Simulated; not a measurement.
# La6Ge2O6, a composed functional: a self-consistent calculation at fixed positions

Program: an electronic-structure code (development build), plane waves with its own PAW datasets. The cell is disordered. It was generated, and needn't be a real material.

## Input

Lengths are in Å, energies in eV and positions fractional. Keys for the starting density, mixing and convergence are left out.

```yaml
crystal:
  lattice:
    - [7.220798, 1.481331, -1.092688]
    - [0.294934, 6.647877, -0.946908]
    - [-0.845216, 0.608996, 6.918982]
  atoms:
    - { symbol: La, position: [0.493636, 0.785134, 0.716034] }
    - { symbol: La, position: [0.39564, 0.540382, 0.180222] }
    - { symbol: La, position: [0.920855, 0.488126, 0.011416] }
    - { symbol: La, position: [0.135865, 0.034418, 0.309687] }
    - { symbol: La, position: [0.78576, 0.817299, 0.399266] }
    - { symbol: La, position: [0.224169, 0.425763, 0.649448] }
    - { symbol: Ge, position: [0.252543, 0.132608, 0.960777] }
    - { symbol: Ge, position: [0.678185, 0.194341, 0.031963] }
    - { symbol: O, position: [0.153211, 0.876584, 0.814667] }
    - { symbol: O, position: [0.76193, 0.267342, 0.591495] }
    - { symbol: O, position: [0.908101, 0.40335, 0.377977] }
    - { symbol: O, position: [0.575012, 0.148136, 0.720584] }
    - { symbol: O, position: [0.010853, 0.133872, 0.704072] }
    - { symbol: O, position: [0.880506, 0.885284, 0.871485] }
kpoints:
  mp_grid: { grid: [3, 3, 3], shift: [0.5, 0.5, 0.5] }
magnetization:
  spin_polarized: false
scf:
  occupations: { method: fermi_dirac }
  lower_state_search: "off"
hamiltonian:
  pseudopotentials: { kind: paw }
  xc: { exchange: pbe, correlation: pbe }
basis:
  ecutwfc: 420
```

## Result

- Free energy: -49487.0933 eV per cell, -3534.7924 eV per atom (its zero depends on the PAW datasets)
- Energy extrapolated to zero smearing: -49486.8697 eV per cell
- Valence electrons: 130
- k-points at the start of the run: 14
- Spin: not polarised

Electrons near each atom are the smooth valence density's integral over a sphere (radii in Å: La 1.40, Ge 1.40, O 0.95). The spheres may overlap, only waves up to 11 Å⁻¹ are summed, and the values aren't ionic charges.

| Atom | Electrons |
|---|---|
| La 1 | 8.22 |
| La 2 | 8.21 |
| La 3 | 8.23 |
| La 4 | 8.22 |
| La 5 | 8.13 |
| La 6 | 8.21 |
| Ge 7 | 12.94 |
| Ge 8 | 12.70 |
| O 9 | 5.41 |
| O 10 | 5.27 |
| O 11 | 5.47 |
| O 12 | 5.43 |
| O 13 | 5.37 |
| O 14 | 5.34 |

Long-wave Fourier components of the smooth valence density, as its integral over the cell times exp(-iG·r), in electrons:

| h k l | d, Å | Re | Im |
|---|---|---|---|
| 1 0 0 | 6.989 | 8.57 | 0.70 |
| 0 0 1 | 6.784 | 14.9 | 13.8 |
| 0 1 0 | 6.491 | 12.5 | -19.5 |
| 1 0 -1 | 5.577 | -8.95 | -1.96 |
| 1 1 0 | 5.502 | 3.32 | -4.47 |
| 1 1 -1 | 4.716 | 3.37 | 4.91 |
| 0 1 1 | 4.703 | 9.38 | 1.42 |
| 0 1 -1 | 4.677 | 4.37 | -22.7 |
| 1 0 1 | 4.375 | 0.73 | -7.22 |
| 1 -1 0 | 4.249 | -0.65 | -0.55 |
| 1 1 1 | 3.936 | -2.13 | 3.10 |
| 1 -1 -1 | 3.868 | 0.97 | -11.8 |
| 2 0 0 | 3.494 | -14.4 | -1.89 |
| 2 1 0 | 3.466 | -20.1 | -5.69 |

This state isn't known to be the ground state.
